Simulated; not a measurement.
# Pd2Cl4, r2SCAN: a self-consistent calculation at fixed positions

Program: an electronic-structure code (development build), plane waves with its own PAW datasets. The cell is strained, with displaced atoms. It was generated, and needn't be a real material.

## Input

Lengths are in Å, energies in eV and positions fractional. Keys for the starting density, mixing and convergence are left out.

```yaml
crystal:
  lattice:
    - [3.759806, -0.031248, 0.048202]
    - [-0.027393, 3.393374, -0.012439]
    - [0.139166, -0.040968, 11.040275]
  atoms:
    - { symbol: Pd, position: [0.01647, 0.486049, 0.997443] }
    - { symbol: Pd, position: [0.503957, 0.98453, 0.506046] }
    - { symbol: Cl, position: [0.172431, 0.004244, 0.136802] }
    - { symbol: Cl, position: [0.307312, 0.497315, 0.63372] }
    - { symbol: Cl, position: [0.683223, 0.500051, 0.36746] }
    - { symbol: Cl, position: [0.820659, 0.988505, 0.859187] }
kpoints:
  mp_grid: { grid: [5, 5, 2], shift: [0.0, 0.0, 0.5] }
magnetization:
  spin_polarized: false
scf:
  occupations: { method: fermi_dirac }
  lower_state_search: "off"
hamiltonian:
  pseudopotentials: { kind: paw }
  xc: r2scan
basis:
  ecutwfc: 500
```

## Result

- Free energy: -18309.2088 eV per cell, -3051.5348 eV per atom (its zero depends on the PAW datasets)
- Energy extrapolated to zero smearing: -18309.2053 eV per cell
- Valence electrons: 64
- k-points at the start of the run: 25
- Spin: not polarised

Electrons near each atom are the smooth valence density's integral over a sphere (radii in Å: Pd 1.40, Cl 1.28). The spheres may overlap, only waves up to 11 Å⁻¹ are summed, and the values aren't ionic charges.

| Atom | Electrons |
|---|---|
| Pd 1 | 17.17 |
| Pd 2 | 17.30 |
| Cl 3 | 6.20 |
| Cl 4 | 6.26 |
| Cl 5 | 6.21 |
| Cl 6 | 6.18 |

Long-wave Fourier components of the smooth valence density, as the integral over the cell of the density times exp(-iG·r), in electrons:

| h k l | d, Å | Re | Im |
|---|---|---|---|
| 0 0 1 | 11.037 | -0.35 | 1.07 |
| 0 0 2 | 5.519 | 27.9 | -0.70 |
| 1 0 0 | 3.759 | 0.53 | -1.05 |
| 0 0 3 | 3.679 | -0.45 | 1.77 |
| 1 0 1 | 3.586 | 30.5 | -1.84 |
| 1 0 -1 | 3.531 | 30.1 | -1.40 |
| 0 1 0 | 3.393 | -0.03 | 0.24 |
| 0 1 -1 | 3.250 | -14.1 | -2.44 |
| 0 1 1 | 3.237 | -14.6 | -1.82 |
| 1 0 2 | 3.144 | -13.2 | -0.12 |
| 1 0 -2 | 3.071 | 12.2 | -1.97 |
| 0 1 -2 | 2.900 | -0.23 | 1.34 |
| 0 1 2 | 2.881 | -0.75 | -1.18 |
| 0 0 4 | 2.759 | 9.84 | -1.17 |

This state isn't known to be the ground state.
